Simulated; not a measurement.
# Cl6Si2, a composed functional: a self-consistent calculation at fixed positions

Program: an electronic-structure code (development build), plane waves with its own PAW datasets. The cell is a known structure type with other elements put in, at an estimated volume. It was generated, and needn't be a real material.

## Input

Lengths are in Å, energies in eV and positions fractional. Keys for the starting density, mixing and convergence are left out.

```yaml
crystal:
  lattice:
    - [6.193852, 0.0, 0.0]
    - [-3.096926, 5.364034, 0.0]
    - [-3.096926, 1.788011, 6.419918]
  atoms:
    - { symbol: Cl, position: [0.40607, 0.24044, 0.25734] }
    - { symbol: Cl, position: [0.75956, 0.90829, 0.25734] }
    - { symbol: Cl, position: [0.09171, 0.59393, 0.25734] }
    - { symbol: Cl, position: [0.59393, 0.75956, 0.74266] }
    - { symbol: Cl, position: [0.24044, 0.09171, 0.74266] }
    - { symbol: Cl, position: [0.90829, 0.40607, 0.74266] }
    - { symbol: Si, position: [0.05252, 0.94748, 0.15756] }
    - { symbol: Si, position: [0.94748, 0.05252, 0.84244] }
kpoints:
  mp_grid: { grid: [2, 2, 2], shift: [0, 0, 0] }
magnetization:
  spin_polarized: false
scf:
  occupations: { method: fermi_dirac }
hamiltonian:
  pseudopotentials: { kind: paw }
  xc: { exchange: pbesol, correlation: pbesol, exx: { coeff: 0.112 } }
basis:
  ecutwfc: 420
```

## Result

The hybrid ran on the mesh above. Its free energy and density were then corrected to a 4×4×3 mesh, by adding the change that a PBEsol run showed between the two meshes.

- Free energy: -7636.9785 eV per cell, -954.6223 eV per atom (its zero depends on the PAW datasets)
- Valence electrons: 50
- k-points at the start of the run: 4
- Spin: not polarised

Electrons near each atom are the smooth valence density's integral over a sphere (radii in Å: Cl 1.28, Si 1.40). The spheres may overlap, only waves up to 11 Å⁻¹ are summed, and the values aren't ionic charges.

| Atom | Electrons |
|---|---|
| Cl 1 | 6.23 |
| Cl 2 | 6.23 |
| Cl 3 | 6.23 |
| Cl 4 | 6.23 |
| Cl 5 | 6.23 |
| Cl 6 | 6.23 |
| Si 7 | 4.19 |
| Si 8 | 4.19 |

Long-wave Fourier components of the smooth valence density, as its integral over the cell times exp(-iG·r), in electrons:

| h k l | d, Å | Re | Im |
|---|---|---|---|
| 0 0 1 | 6.420 | 1.57 | 0.00 |
| 1 0 0 | 5.167 | 5.33 | 0.00 |
| 1 -1 -1 | 5.167 | 5.33 | 0.00 |
| 0 1 0 | 5.167 | 5.33 | 0.00 |
| 0 1 1 | 4.686 | 4.52 | 0.00 |
| 1 0 -1 | 4.686 | 4.52 | 0.00 |
| 1 -1 0 | 4.686 | 4.52 | 0.00 |
| 1 0 1 | 3.583 | -0.11 | 0.00 |
| 1 -1 -2 | 3.583 | -0.11 | 0.00 |
| 0 1 -1 | 3.583 | -0.11 | 0.00 |
| 0 0 2 | 3.210 | -23.2 | 0.00 |
| 1 0 -2 | 3.129 | -0.66 | 0.00 |
| 1 -1 1 | 3.129 | -0.66 | 0.00 |
| 0 1 2 | 3.129 | -0.66 | 0.00 |

This state isn't known to be the ground state.
